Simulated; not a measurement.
# P2Mn2Yb, r2SCAN: a self-consistent calculation at fixed positions

Program: an electronic-structure code (development build), plane waves with its own PAW datasets. The cell is a known structure type with other elements put in, at an estimated volume. It was generated, and needn't be a real material.

## Input

Lengths are in Å, energies in eV and positions fractional. Keys for the starting density, mixing and convergence are left out.

```yaml
crystal:
  lattice:
    - [0.0, 3.93316, 0.0]
    - [3.93316, 0.0, 0.0]
    - [1.96658, 1.96658, -5.240706]
  atoms:
    - { symbol: P, position: [0.375, 0.375, 0.25] }
    - { symbol: P, position: [0.625, 0.625, 0.75] }
    - { symbol: Mn, position: [0.75, 0.25, 0.5] }
    - { symbol: Mn, position: [0.25, 0.75, 0.5] }
    - { symbol: Yb, position: [0.0, 0.0, 0.0] }
kpoints:
  mp_grid: { grid: [5, 5, 4], shift: [0.0, 0.0, 0.0] }
magnetization:
  spin_polarized: false
scf:
  occupations: { method: tetrahedron }
  lower_state_search: standard
hamiltonian:
  pseudopotentials: { kind: paw }
  xc: r2scan
basis:
  ecutwfc: 500
```

## Result

- Free energy: -23134.9417 eV per cell, -4626.9883 eV per atom (its zero depends on the PAW datasets)
- Valence electrons: 64
- k-points at the start of the run: 33
- Spin: not polarised

Electrons near each atom are the smooth valence density's integral over a sphere (radii in Å: P 1.39, Mn 1.40, Yb 1.40). The spheres may overlap, only waves up to 11 Å⁻¹ are summed, and the values aren't ionic charges.

| Atom | Electrons |
|---|---|
| P 1 | 4.85 |
| P 2 | 4.85 |
| Mn 3 | 14.81 |
| Mn 4 | 14.81 |
| Yb 5 | 22.02 |

Long-wave Fourier components of the smooth valence density, as the integral over the cell of the density times exp(-iG·r), in electrons:

| h k l | d, Å | Re | Im |
|---|---|---|---|
| 0 0 1 | 5.241 | -5.72 | 0.00 |
| 0 1 0 | 3.682 | 14.7 | 0.00 |
| 0 1 1 | 3.682 | 14.7 | 0.00 |
| 1 0 0 | 3.682 | 14.7 | 0.00 |
| 1 0 1 | 3.682 | 14.7 | 0.00 |
| 1 1 1 | 2.781 | -1.21 | 0.00 |
| 1 -1 0 | 2.781 | -1.21 | 0.00 |
| 0 0 2 | 2.620 | 31.5 | 0.00 |
| 0 1 2 | 2.612 | 16.8 | 0.00 |
| 0 1 -1 | 2.612 | 16.8 | 0.00 |
| 1 0 2 | 2.612 | 16.8 | 0.00 |
| 1 0 -1 | 2.612 | 16.8 | 0.00 |
| 1 1 0 | 2.457 | 32.4 | 0.00 |
| 1 1 2 | 2.457 | 32.4 | 0.00 |

This state isn't known to be the ground state. Spin polarisation was switched off, and a magnetic state may lie much lower.
